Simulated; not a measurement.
# Cd2Ge2Li4S8, r2SCAN: a self-consistent calculation at fixed positions

Program: an electronic-structure code (development build), plane waves with its own PAW datasets. The cell is disordered. It was generated, and needn't be a real material.

## Input

Lengths are in Å, energies in eV and positions fractional. Keys for the starting density, mixing and convergence are left out.

```yaml
crystal:
  lattice:
    - [8.05023, -0.945757, -0.016092]
    - [0.502989, 6.534851, 1.239078]
    - [-1.250772, 0.497856, 6.810265]
  atoms:
    - { symbol: Cd, position: [0.46913, 0.894672, 0.698567] }
    - { symbol: Cd, position: [0.083326, 0.590286, 0.95907] }
    - { symbol: Ge, position: [0.601639, 0.190495, 0.339137] }
    - { symbol: Ge, position: [0.715016, 0.592661, 0.011314] }
    - { symbol: Li, position: [0.823245, 0.855756, 0.620232] }
    - { symbol: Li, position: [0.968554, 0.766979, 0.28681] }
    - { symbol: Li, position: [0.266196, 0.37195, 0.710636] }
    - { symbol: Li, position: [0.036978, 0.065771, 0.914713] }
    - { symbol: S, position: [0.42238, 0.964176, 0.083359] }
    - { symbol: S, position: [0.255261, 0.217863, 0.219761] }
    - { symbol: S, position: [0.893868, 0.336499, 0.538176] }
    - { symbol: S, position: [0.899106, 0.230749, 0.190321] }
    - { symbol: S, position: [0.611739, 0.239586, 0.878084] }
    - { symbol: S, position: [0.317952, 0.688813, 0.37816] }
    - { symbol: S, position: [0.125415, 0.043857, 0.542028] }
    - { symbol: S, position: [0.637589, 0.604644, 0.38127] }
kpoints:
  mp_grid: { grid: [3, 3, 3], shift: [0.0, 0.5, 0.5] }
magnetization:
  spin_polarized: false
scf:
  occupations: { method: fermi_dirac, width: 0.0152 }
  lower_state_search: "off"
hamiltonian:
  pseudopotentials: { kind: paw }
  xc: r2scan
basis:
  ecutwfc: 500
```

## Result

- Free energy: -33207.9239 eV per cell, -2075.4952 eV per atom (its zero depends on the PAW datasets)
- Energy extrapolated to zero smearing: -33207.9212 eV per cell
- Valence electrons: 128
- k-points at the start of the run: 14
- Spin: not polarised

Electrons near each atom are the smooth valence density's integral over a sphere (radii in Å: Cd 1.40, Ge 1.40, Li 1.40, S 1.32). The spheres may overlap, only waves up to 11 Å⁻¹ are summed, and the values aren't ionic charges.

| Atom | Electrons |
|---|---|
| Cd 1 | 18.54 |
| Cd 2 | 18.59 |
| Ge 3 | 12.44 |
| Ge 4 | 12.49 |
| Li 5 | 2.40 |
| Li 6 | 2.36 |
| Li 7 | 2.31 |
| Li 8 | 2.38 |
| S 9 | 5.01 |
| S 10 | 5.04 |
| S 11 | 5.06 |
| S 12 | 5.07 |
| S 13 | 5.05 |
| S 14 | 5.08 |
| S 15 | 5.11 |
| S 16 | 5.02 |

Long-wave Fourier components of the smooth valence density, as the integral over the cell of the density times exp(-iG·r), in electrons:

| h k l | d, Å | Re | Im |
|---|---|---|---|
| 1 0 0 | 7.959 | -11.8 | 4.66 |
| 0 0 1 | 6.624 | 10.4 | 0.08 |
| 0 1 0 | 6.477 | -1.38 | 5.89 |
| 1 0 -1 | 5.630 | 7.14 | 3.61 |
| 0 1 1 | 5.298 | -40.3 | 18.2 |
| 1 1 0 | 5.038 | -15.5 | -9.04 |
| 1 -1 0 | 5.010 | -31.0 | -7.37 |
| 1 -1 -1 | 4.734 | 6.26 | -0.94 |
| 1 0 1 | 4.683 | 23.1 | -2.55 |
| 0 1 -1 | 4.166 | -6.03 | 3.73 |
| 1 1 1 | 4.144 | -4.33 | -5.68 |
| 2 0 0 | 3.979 | 13.9 | -18.8 |
| 1 1 -1 | 3.888 | -20.7 | 18.8 |
| 2 0 -1 | 3.730 | 1.68 | -27.8 |

This state isn't known to be the ground state.
